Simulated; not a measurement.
# H8La4, r2SCAN: a self-consistent calculation at fixed positions

Program: an electronic-structure code (development build), plane waves with its own PAW datasets. The cell is strained, with displaced atoms. It was generated, and needn't be a real material.

## Input

Lengths are in Å, energies in eV and positions fractional. Keys for the starting density, mixing and convergence are left out.

```yaml
crystal:
  lattice:
    - [-2.889313, -0.086916, 2.833777]
    - [2.743681, -5.669367, 2.861976]
    - [2.869837, 5.621692, 2.640469]
  atoms:
    - { symbol: H, position: [0.988547, 0.130728, 0.382206] }
    - { symbol: H, position: [0.000729, 0.617436, 0.875345] }
    - { symbol: H, position: [0.499319, 0.134608, 0.899133] }
    - { symbol: H, position: [0.509159, 0.62491, 0.369453] }
    - { symbol: H, position: [0.969301, 0.367001, 0.112775] }
    - { symbol: H, position: [0.999734, 0.881789, 0.647677] }
    - { symbol: H, position: [0.512121, 0.369263, 0.623328] }
    - { symbol: H, position: [0.498623, 0.868054, 0.129562] }
    - { symbol: La, position: [0.98635, 0.99783, 0.011275] }
    - { symbol: La, position: [0.995019, 0.476634, 0.482036] }
    - { symbol: La, position: [0.482643, 0.988211, 0.498804] }
    - { symbol: La, position: [0.498336, 0.503084, 0.011213] }
kpoints:
  mp_grid: { grid: [5, 3, 3], shift: [0.0, 0.5, 0.5] }
magnetization:
  spin_polarized: false
scf:
  occupations: { method: fermi_dirac }
  lower_state_search: "off"
hamiltonian:
  pseudopotentials: { kind: paw }
  xc: r2scan
basis:
  ecutwfc: 500
```

## Result

- Free energy: -25194.7767 eV per cell, -2099.5647 eV per atom (its zero depends on the PAW datasets)
- Energy extrapolated to zero smearing: -25194.7164 eV per cell
- Valence electrons: 52
- k-points at the start of the run: 23
- Spin: not polarised

Electrons near each atom are the smooth valence density's integral over a sphere (radii in Å: H 0.66, La 1.40). The spheres may overlap, only waves up to 11 Å⁻¹ are summed, and the values aren't ionic charges.

| Atom | Electrons |
|---|---|
| H 1 | 0.70 |
| H 2 | 0.67 |
| H 3 | 0.68 |
| H 4 | 0.70 |
| H 5 | 0.70 |
| H 6 | 0.67 |
| H 7 | 0.67 |
| H 8 | 0.69 |
| La 9 | 8.17 |
| La 10 | 8.16 |
| La 11 | 8.15 |
| La 12 | 8.18 |

Long-wave Fourier components of the smooth valence density, as its integral over the cell times exp(-iG·r), in electrons:

| h k l | d, Å | Re | Im |
|---|---|---|---|
| 0 1 0 | 6.487 | 0.02 | -0.50 |
| 0 0 1 | 6.410 | 0.25 | -2.26 |
| 0 1 -1 | 5.641 | -0.03 | 0.01 |
| 1 0 0 | 4.043 | 0.00 | 0.35 |
| 0 1 1 | 3.929 | -0.16 | 1.19 |
| 1 0 -1 | 3.485 | -0.18 | 0.96 |
| 1 1 0 | 3.444 | 0.39 | -1.47 |
| 1 -1 0 | 3.419 | -0.10 | 0.71 |
| 0 2 -1 | 3.409 | 0.23 | -1.13 |
| 0 1 -2 | 3.376 | -0.06 | 0.36 |
| 1 0 1 | 3.358 | 0.18 | 0.53 |
| 1 1 -1 | 3.356 | 18.8 | 2.21 |
| 0 2 0 | 3.244 | 17.4 | 1.88 |
| 1 -1 1 | 3.221 | 17.6 | -0.03 |

This state isn't known to be the ground state.
